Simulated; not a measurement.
# DyV3B, a composed functional: a self-consistent calculation at fixed positions

Program: an electronic-structure code (development build), plane waves with its own PAW datasets. The cell is a known structure type with other elements put in, at an estimated volume. It was generated, and needn't be a real material.

## Input

Lengths are in Å, energies in eV and positions fractional. Keys for the starting density, mixing and convergence are left out.

```yaml
crystal:
  lattice:
    - [4.03480963, 0.0, 0.0]
    - [0.0, 4.03480963, 0.0]
    - [0.0, 0.0, 4.03480963]
  atoms:
    - { symbol: Dy, position: [0.0, 0.0, 0.0], spin: 5.0 }
    - { symbol: V, position: [0.0, 0.5, 0.5], spin: -2.0 }
    - { symbol: V, position: [0.5, 0.0, 0.5], spin: 2.0 }
    - { symbol: V, position: [0.5, 0.5, 0.0], spin: -2.0 }
    - { symbol: B, position: [0.5, 0.5, 0.5] }
kpoints:
  mp_grid: { grid: [5, 5, 5], shift: [0, 0, 0] }
magnetization:
  spin_polarized: true
scf:
  occupations: { method: fermi_dirac, width: 0.0796 }
hamiltonian:
  pseudopotentials: { kind: paw }
  xc: { preset: r2scan0, exx: 0.39 }
basis:
  ecutwfc: 500
```

## Result

- Free energy: -19510.6849 eV per cell, -3902.1370 eV per atom (its zero depends on the PAW datasets)
- Energy extrapolated to zero smearing: -19510.6835 eV per cell
- Valence electrons: 62
- k-points at the start of the run: 18
- Spin: collinear
- Total spin moment of the cell: about 2.5 μB

Electrons near each atom are the smooth valence density's integral over a sphere (radii in Å: Dy 1.40, V 1.40, B 1.15). The spheres may overlap, only waves up to 11 Å⁻¹ are summed, and the values aren't ionic charges. The spin moments are the program's own, from other spheres that don't overlap.

| Atom | Electrons | Spin moment, μB |
|---|---|---|
| Dy 1 | 18.09 | 4.98 |
| V 2 | 12.75 | -1.84 |
| V 3 | 12.78 | 1.92 |
| V 4 | 12.75 | -1.83 |
| B 5 | 3.63 | 0.07 |

Long-wave Fourier components of the smooth valence density, as its integral over the cell times exp(-iG·r), in electrons:

| h k l | d, Å | Re | Im |
|---|---|---|---|
| 0 0 1 | 4.035 | 2.94 | 0.00 |
| 0 1 0 | 4.035 | 2.92 | 0.00 |
| 1 0 0 | 4.035 | 2.94 | 0.00 |
| 0 1 1 | 2.853 | 5.31 | 0.00 |
| 0 1 -1 | 2.853 | 5.30 | 0.00 |
| 1 0 1 | 2.853 | 5.40 | 0.00 |
| 1 0 -1 | 2.853 | 5.40 | 0.00 |
| 1 1 0 | 2.853 | 5.30 | 0.00 |
| 1 -1 0 | 2.853 | 5.30 | 0.00 |
| 1 1 1 | 2.329 | 29.3 | 0.00 |
| 1 1 -1 | 2.329 | 29.3 | 0.00 |
| 1 -1 1 | 2.329 | 29.3 | 0.00 |
| 1 -1 -1 | 2.329 | 29.3 | 0.00 |
| 0 0 2 | 2.017 | 26.3 | 0.00 |

This state isn't known to be the ground state. A hybrid can settle in a wrong state on a partly filled d or f shell, so these values are doubtful.
